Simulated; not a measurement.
# Ni2Cd2Sb2P2, r2SCAN: a self-consistent calculation at fixed positions

Program: an electronic-structure code (development build), plane waves with its own PAW datasets. The cell is a known structure type with other elements put in, at an estimated volume. It was generated, and needn't be a real material.

## Input

Lengths are in Å, energies in eV and positions fractional. Keys for the starting density, mixing and convergence are left out.

```yaml
crystal:
  lattice:
    - [4.235077, 0.0, 0.0]
    - [0.0, 4.235077, 0.0]
    - [0.0, 0.0, 9.008047]
  atoms:
    - { symbol: Ni, position: [0.25, 0.25, 0.35865] }
    - { symbol: Ni, position: [0.75, 0.75, 0.64135] }
    - { symbol: Cd, position: [0.25, 0.75, 0.0] }
    - { symbol: Cd, position: [0.75, 0.25, 0.0] }
    - { symbol: Sb, position: [0.25, 0.25, 0.81486] }
    - { symbol: Sb, position: [0.75, 0.75, 0.18514] }
    - { symbol: P, position: [0.25, 0.75, 0.5] }
    - { symbol: P, position: [0.75, 0.25, 0.5] }
kpoints:
  mp_grid: { grid: [4, 4, 2], shift: [0.5, 0.5, 0.5] }
magnetization:
  spin_polarized: false
scf:
  occupations: { method: fermi_dirac, width: 0.0228 }
  lower_state_search: "off"
hamiltonian:
  pseudopotentials: { kind: paw }
  xc: r2scan
basis:
  ecutwfc: 500
```

## Result

- Free energy: -42739.9959 eV per cell, -5342.4995 eV per atom (its zero depends on the PAW datasets)
- Energy extrapolated to zero smearing: -42739.9953 eV per cell
- Valence electrons: 116
- k-points at the start of the run: 3
- Spin: not polarised

Electrons near each atom are the smooth valence density's integral over a sphere (radii in Å: Ni 1.38, Cd 1.40, Sb 1.40, P 1.39). The spheres may overlap, only waves up to 11 Å⁻¹ are summed, and the values aren't ionic charges.

| Atom | Electrons |
|---|---|
| Ni 1 | 17.42 |
| Ni 2 | 17.42 |
| Cd 3 | 19.06 |
| Cd 4 | 19.06 |
| Sb 5 | 13.22 |
| Sb 6 | 13.22 |
| P 7 | 4.29 |
| P 8 | 4.29 |

Long-wave Fourier components of the smooth valence density, as its integral over the cell times exp(-iG·r), in electrons:

| h k l | d, Å | Re | Im |
|---|---|---|---|
| 0 0 1 | 9.008 | 18.2 | 0.00 |
| 0 0 2 | 4.504 | 17.1 | 0.00 |
| 0 1 1 | 3.833 | -3.77 | 0.00 |
| 0 1 -1 | 3.833 | 3.77 | 0.00 |
| 1 0 1 | 3.833 | -3.77 | 0.00 |
| 1 0 -1 | 3.833 | 3.77 | 0.00 |
| 0 1 2 | 3.085 | 40.3 | 0.00 |
| 0 1 -2 | 3.085 | -40.3 | 0.00 |
| 1 0 2 | 3.085 | 40.3 | 0.00 |
| 1 0 -2 | 3.085 | -40.3 | 0.00 |
| 0 0 3 | 3.003 | 31.0 | 0.00 |
| 1 1 0 | 2.995 | -14.6 | 0.00 |
| 1 -1 0 | 2.995 | 14.6 | 0.00 |
| 1 1 1 | 2.842 | 32.9 | 0.00 |

This state isn't known to be the ground state.
